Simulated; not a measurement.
# Ti10Se16Tl2, PBEsol: a self-consistent calculation at fixed positions

Program: an electronic-structure code (development build), plane waves with its own PAW datasets. The cell is a slab in vacuum. It was generated, and needn't be a real material.

## Input

Lengths are in Å, energies in eV and positions fractional. Keys for the starting density, mixing and convergence are left out.

```yaml
crystal:
  lattice:
    - [9.078778, 0.0, 0.0]
    - [1.747971, 9.192753, 0.0]
    - [0.0, 0.0, 23.79696]
  atoms:
    - { symbol: Ti, position: [0.495165, 0.274551, 0.35718848] }
    - { symbol: Ti, position: [0.51394, 0.22952, 0.50684749] }
    - { symbol: Ti, position: [0.522337, 0.613583, 0.47716239] }
    - { symbol: Ti, position: [0.54358, 0.550316, 0.61016573] }
    - { symbol: Ti, position: [0.861665, 0.501789, 0.43940599] }
    - { symbol: Ti, position: [0.888913, 0.436129, 0.61089098] }
    - { symbol: Ti, position: [0.216758, 0.399721, 0.37577868] }
    - { symbol: Ti, position: [0.169471, 0.342216, 0.51660727] }
    - { symbol: Se, position: [0.990063, 0.26981, 0.44011913] }
    - { symbol: Se, position: [0.011661, 0.190759, 0.58358894] }
    - { symbol: Se, position: [0.974143, 0.67331, 0.37332462] }
    - { symbol: Se, position: [0.040927, 0.563085, 0.52274081] }
    - { symbol: Se, position: [0.673837, 0.786466, 0.46288656] }
    - { symbol: Se, position: [0.693706, 0.72918, 0.6081707] }
    - { symbol: Se, position: [0.351328, 0.085692, 0.48706092] }
    - { symbol: Se, position: [0.343557, 0.983976, 0.64281152] }
    - { symbol: Ti, position: [0.502796, 0.96001, 0.40977493] }
    - { symbol: Ti, position: [0.517201, 0.849892, 0.55854251] }
    - { symbol: Se, position: [0.640501, 0.510307, 0.37724047] }
    - { symbol: Se, position: [0.67173, 0.41576, 0.51944291] }
    - { symbol: Se, position: [0.374106, 0.411217, 0.45062029] }
    - { symbol: Se, position: [0.357114, 0.366768, 0.5986126] }
    - { symbol: Se, position: [0.650895, 0.145465, 0.42361916] }
    - { symbol: Se, position: [0.701783, 0.024849, 0.55484448] }
    - { symbol: Se, position: [0.346311, 0.782329, 0.40215056] }
    - { symbol: Se, position: [0.309212, 0.769011, 0.54641338] }
    - { symbol: Tl, position: [0.025937, 0.931029, 0.48783699] }
    - { symbol: Tl, position: [0.002159, 0.876619, 0.6345337] }
kpoints:
  mp_grid: { grid: [2, 2, 1], shift: [0.0, 0.5, 0.0] }
magnetization:
  spin_polarized: false
scf:
  occupations: { method: fermi_dirac }
  lower_state_search: "off"
hamiltonian:
  pseudopotentials: { kind: paw }
  xc: pbesol
efield:
  axis: 3
  dipole_correction: true
basis:
  ecutwfc: 420
```

## Result

- Free energy: -134126.1235 eV per cell, -4790.2187 eV per atom (its zero depends on the PAW datasets)
- Energy extrapolated to zero smearing: -134125.6356 eV per cell
- Valence electrons: 402
- k-points at the start of the run: 2
- Spin: not polarised

Electrons near each atom are the smooth valence density's integral over a sphere (radii in Å: Ti 1.40, Se 1.40, Tl 1.40). The spheres may overlap, only waves up to 11 Å⁻¹ are summed, and the values aren't ionic charges.

| Atom | Electrons |
|---|---|
| Ti 1 | 10.88 |
| Ti 2 | 11.44 |
| Ti 3 | 11.20 |
| Ti 4 | 10.79 |
| Ti 5 | 11.00 |
| Ti 6 | 10.57 |
| Ti 7 | 10.75 |
| Ti 8 | 11.15 |
| Se 9 | 15.11 |
| Se 10 | 14.96 |
| Se 11 | 14.83 |
| Se 12 | 15.17 |
| Se 13 | 15.23 |
| Se 14 | 15.36 |
| Se 15 | 15.28 |
| Se 16 | 14.76 |
| Ti 17 | 11.09 |
| Ti 18 | 11.56 |
| Se 19 | 14.99 |
| Se 20 | 15.27 |
| Se 21 | 15.45 |
| Se 22 | 14.95 |
| Se 23 | 15.32 |
| Se 24 | 14.99 |
| Se 25 | 14.98 |
| Se 26 | 15.15 |
| Tl 27 | 11.14 |
| Tl 28 | 11.11 |

Long-wave Fourier components of the smooth valence density, as the integral over the cell of the density times exp(-iG·r), in electrons:

| h k l | d, Å | Re | Im |
|---|---|---|---|
| 0 0 1 | 23.797 | -344 | -1.14 |
| 0 0 2 | 11.899 | 203 | 2.77 |
| 0 1 0 | 9.193 | -28.9 | -2.83 |
| 1 0 0 | 8.919 | -53.6 | 3.32 |
| 0 1 1 | 8.575 | 14.8 | 28.9 |
| 0 1 -1 | 8.575 | 33.9 | -17.6 |
| 1 0 1 | 8.352 | 50.1 | 5.29 |
| 1 0 -1 | 8.352 | 42.4 | -13.9 |
| 0 0 3 | 7.932 | -51.5 | -4.59 |
| 0 1 2 | 7.274 | 0.12 | -40.5 |
| 0 1 -2 | 7.274 | -24.7 | 16.2 |
| 1 0 2 | 7.137 | -32.6 | -9.18 |
| 1 0 -2 | 7.137 | -23.8 | 19.3 |
| 1 1 0 | 7.098 | -30.0 | -19.2 |

This state isn't known to be the ground state.
